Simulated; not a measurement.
# I2H2Se2, PBE: a self-consistent calculation at fixed positions

Program: an electronic-structure code (development build), plane waves with its own PAW datasets. The cell is a known structure type with other elements put in, at an estimated volume. It was generated, and needn't be a real material.

## Input

Lengths are in Å, energies in eV and positions fractional. Keys for the starting density, mixing and convergence are left out.

```yaml
crystal:
  lattice:
    - [4.062336, 0.0, 0.0]
    - [0.0, 3.520691, 0.0]
    - [0.0, 0.0, 8.074705]
  atoms:
    - { symbol: I, position: [0.0, 0.5, 0.121] }
    - { symbol: I, position: [0.5, 0.0, 0.879] }
    - { symbol: H, position: [0.0, 0.0, 0.97] }
    - { symbol: H, position: [0.5, 0.5, 0.03] }
    - { symbol: Se, position: [0.0, 0.0, 0.345] }
    - { symbol: Se, position: [0.5, 0.5, 0.655] }
kpoints:
  mp_grid: { grid: [5, 5, 3], shift: [0.5, 0.5, 0.5] }
magnetization:
  spin_polarized: false
scf:
  occupations: { method: fermi_dirac, width: 0.0711 }
  lower_state_search: "off"
hamiltonian:
  pseudopotentials: { kind: paw }
  xc: pbe
total_charge: -1
basis:
  ecutwfc: 420
```

## Result

- Free energy: -25978.4791 eV per cell, -4329.7465 eV per atom (its zero depends on the PAW datasets)
- Energy extrapolated to zero smearing: -25978.4538 eV per cell
- Valence electrons: 69
- k-points at the start of the run: 18
- Spin: not polarised

Electrons near each atom are the smooth valence density's integral over a sphere (radii in Å: I 1.40, H 0.66, Se 1.40). The spheres may overlap, only waves up to 11 Å⁻¹ are summed, and the values aren't ionic charges.

| Atom | Electrons |
|---|---|
| I 1 | 15.38 |
| I 2 | 15.38 |
| H 3 | 0.64 |
| H 4 | 0.64 |
| Se 5 | 15.14 |
| Se 6 | 15.14 |

Long-wave Fourier components of the smooth valence density, as its integral over the cell times exp(-iG·r), in electrons:

| h k l | d, Å | Re | Im |
|---|---|---|---|
| 0 0 1 | 8.075 | 7.44 | 0.00 |
| 0 0 2 | 4.037 | -6.59 | 0.00 |
| 1 0 1 | 3.629 | 0.00 | -35.6 |
| 1 0 -1 | 3.629 | 0.00 | 35.6 |
| 0 1 1 | 3.227 | 0.00 | -3.96 |
| 0 1 -1 | 3.227 | 0.00 | 3.96 |
| 1 0 2 | 2.864 | 0.00 | 0.67 |
| 1 0 -2 | 2.864 | 0.00 | -0.67 |
| 0 0 3 | 2.692 | 8.99 | 0.00 |
| 1 1 0 | 2.660 | 3.18 | 0.00 |
| 1 -1 0 | 2.660 | 3.18 | 0.00 |
| 0 1 2 | 2.654 | 0.00 | 37.2 |
| 0 1 -2 | 2.654 | 0.00 | -37.2 |
| 1 1 1 | 2.527 | -22.0 | 0.00 |

This state isn't known to be the ground state.
